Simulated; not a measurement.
# La2S2O2Ag2, a composed functional: a self-consistent calculation at fixed positions

Program: an electronic-structure code (development build), plane waves with its own PAW datasets. The cell is strained, with displaced atoms. It was generated, and needn't be a real material.

## Input

Lengths are in Å, energies in eV and positions fractional. Keys for the starting density, mixing and convergence are left out.

```yaml
crystal:
  lattice:
    - [4.06337, 0.079584, -0.095243]
    - [0.079584, 4.110293, 0.017911]
    - [-0.212241, 0.039913, 9.1222]
  atoms:
    - { symbol: La, position: [0.242874, 0.27241, 0.138025] }
    - { symbol: La, position: [0.77038, 0.764878, 0.869548] }
    - { symbol: S, position: [0.234871, 0.270781, 0.700988] }
    - { symbol: S, position: [0.729061, 0.759357, 0.29112] }
    - { symbol: O, position: [0.766293, 0.262942, 0.000631] }
    - { symbol: O, position: [0.269895, 0.731335, 0.00295] }
    - { symbol: Ag, position: [0.728944, 0.269499, 0.504297] }
    - { symbol: Ag, position: [0.222149, 0.76114, 0.499913] }
kpoints:
  mp_grid: { grid: [5, 5, 2], shift: [0.0, 0.5, 0.5] }
magnetization:
  spin_polarized: false
scf:
  occupations: { method: fermi_dirac }
  lower_state_search: "off"
hamiltonian:
  pseudopotentials: { kind: paw }
  xc: { exchange: { pbe: 0.87, slater: 0.13 }, correlation: lyp }
basis:
  ecutwfc: 420
```

## Result

- Free energy: -30489.3848 eV per cell, -3811.1731 eV per atom (its zero depends on the PAW datasets)
- Energy extrapolated to zero smearing: -30489.3848 eV per cell
- Valence electrons: 84
- k-points at the start of the run: 25
- Spin: not polarised

Electrons near each atom are the smooth valence density's integral over a sphere (radii in Å: La 1.40, S 1.32, O 0.95, Ag 1.40). The spheres may overlap, only waves up to 11 Å⁻¹ are summed, and the values aren't ionic charges.

| Atom | Electrons |
|---|---|
| La 1 | 8.30 |
| La 2 | 8.27 |
| S 3 | 5.29 |
| S 4 | 5.28 |
| O 5 | 5.73 |
| O 6 | 5.73 |
| Ag 7 | 18.02 |
| Ag 8 | 18.02 |

Long-wave Fourier components of the smooth valence density, as its integral over the cell times exp(-iG·r), in electrons:

| h k l | d, Å | Re | Im |
|---|---|---|---|
| 0 0 1 | 9.114 | -14.6 | -0.05 |
| 0 0 2 | 4.557 | 33.5 | -1.36 |
| 0 1 0 | 4.108 | -2.41 | 0.12 |
| 1 0 0 | 4.058 | 1.41 | 0.05 |
| 1 0 -1 | 3.773 | 1.72 | -0.84 |
| 0 1 1 | 3.759 | -1.12 | 0.54 |
| 0 1 -1 | 3.731 | 0.45 | 0.00 |
| 1 0 1 | 3.644 | -1.76 | 1.30 |
| 1 0 -2 | 3.104 | 11.4 | 0.22 |
| 0 1 2 | 3.067 | -13.2 | 1.66 |
| 0 0 3 | 3.038 | -19.0 | 1.51 |
| 0 1 -2 | 3.036 | 10.3 | -1.05 |
| 1 0 2 | 2.962 | -9.57 | 0.46 |
| 1 1 0 | 2.945 | 21.0 | 1.71 |

This state isn't known to be the ground state.
